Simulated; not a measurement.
# Ba2ClB2F8, PBE: a self-consistent calculation at fixed positions

Program: an electronic-structure code (development build), plane waves with its own PAW datasets. The cell is a crystal's, with a point defect. It was generated, and needn't be a real material.

## Input

Lengths are in Å, energies in eV and positions fractional. Keys for the starting density, mixing and convergence are left out.

```yaml
crystal:
  lattice:
    - [5.223835, 0.014758, 0.027747]
    - [0.026396, 9.504457, -0.098183]
    - [0.025125, -0.049706, 4.810791]
  atoms:
    - { symbol: Ba, position: [0.991533, 0.707902, 0.986951] }
    - { symbol: Ba, position: [0.492434, 0.291775, 0.472682] }
    - { symbol: Cl, position: [0.486229, 0.521833, 0.986642] }
    - { symbol: B, position: [0.499505, 0.875462, 0.395151] }
    - { symbol: B, position: [0.009281, 0.130346, 0.90319] }
    - { symbol: F, position: [0.505898, 0.858449, 0.098298] }
    - { symbol: F, position: [0.99868, 0.146382, 0.597893] }
    - { symbol: F, position: [0.281865, 0.80678, 0.492829] }
    - { symbol: F, position: [0.212256, 0.201711, 0.968619] }
    - { symbol: F, position: [0.708529, 0.800609, 0.491704] }
    - { symbol: F, position: [0.777324, 0.200402, 0.971969] }
    - { symbol: F, position: [0.478631, 0.009124, 0.496742] }
    - { symbol: F, position: [0.002419, 0.980963, 0.980249] }
kpoints:
  mp_grid: { grid: [4, 2, 4], shift: [0.5, 0.0, 0.5] }
magnetization:
  spin_polarized: false
scf:
  occupations: { method: fermi_dirac }
  lower_state_search: "off"
hamiltonian:
  pseudopotentials: { kind: paw }
  xc: pbe
basis:
  ecutwfc: 420
```

## Result

- Free energy: -19773.5083 eV per cell, -1521.0391 eV per atom (its zero depends on the PAW datasets)
- Energy extrapolated to zero smearing: -19773.4584 eV per cell
- Valence electrons: 89
- k-points at the start of the run: 16
- Spin: not polarised

Electrons near each atom are the smooth valence density's integral over a sphere (radii in Å: Ba 1.40, Cl 1.28, B 1.15, F 0.96). The spheres may overlap, only waves up to 11 Å⁻¹ are summed, and the values aren't ionic charges.

| Atom | Electrons |
|---|---|
| Ba 1 | 7.30 |
| Ba 2 | 7.29 |
| Cl 3 | 6.23 |
| B 4 | 6.25 |
| B 5 | 5.93 |
| F 6 | 6.82 |
| F 7 | 6.80 |
| F 8 | 6.85 |
| F 9 | 6.91 |
| F 10 | 6.85 |
| F 11 | 6.83 |
| F 12 | 6.87 |
| F 13 | 6.79 |

Long-wave Fourier components of the smooth valence density, as its integral over the cell times exp(-iG·r), in electrons:

| h k l | d, Å | Re | Im |
|---|---|---|---|
| 0 1 0 | 9.503 | 23.3 | 1.03 |
| 1 0 0 | 5.224 | -5.81 | -1.22 |
| 0 0 1 | 4.810 | 5.14 | 2.24 |
| 0 2 0 | 4.751 | -16.0 | 0.06 |
| 1 1 0 | 4.589 | 4.17 | -6.64 |
| 1 -1 0 | 4.566 | 5.43 | 5.52 |
| 0 1 -1 | 4.328 | -13.9 | -5.62 |
| 0 1 1 | 4.256 | 3.02 | -4.30 |
| 1 0 1 | 3.557 | 14.0 | 11.7 |
| 1 2 0 | 3.525 | -4.09 | -19.8 |
| 1 0 -1 | 3.520 | 13.3 | -9.52 |
| 1 -2 0 | 3.505 | -4.76 | 16.7 |
| 0 2 -1 | 3.416 | -6.39 | -9.66 |
| 0 2 1 | 3.346 | 13.6 | -10.1 |

This state isn't known to be the ground state.
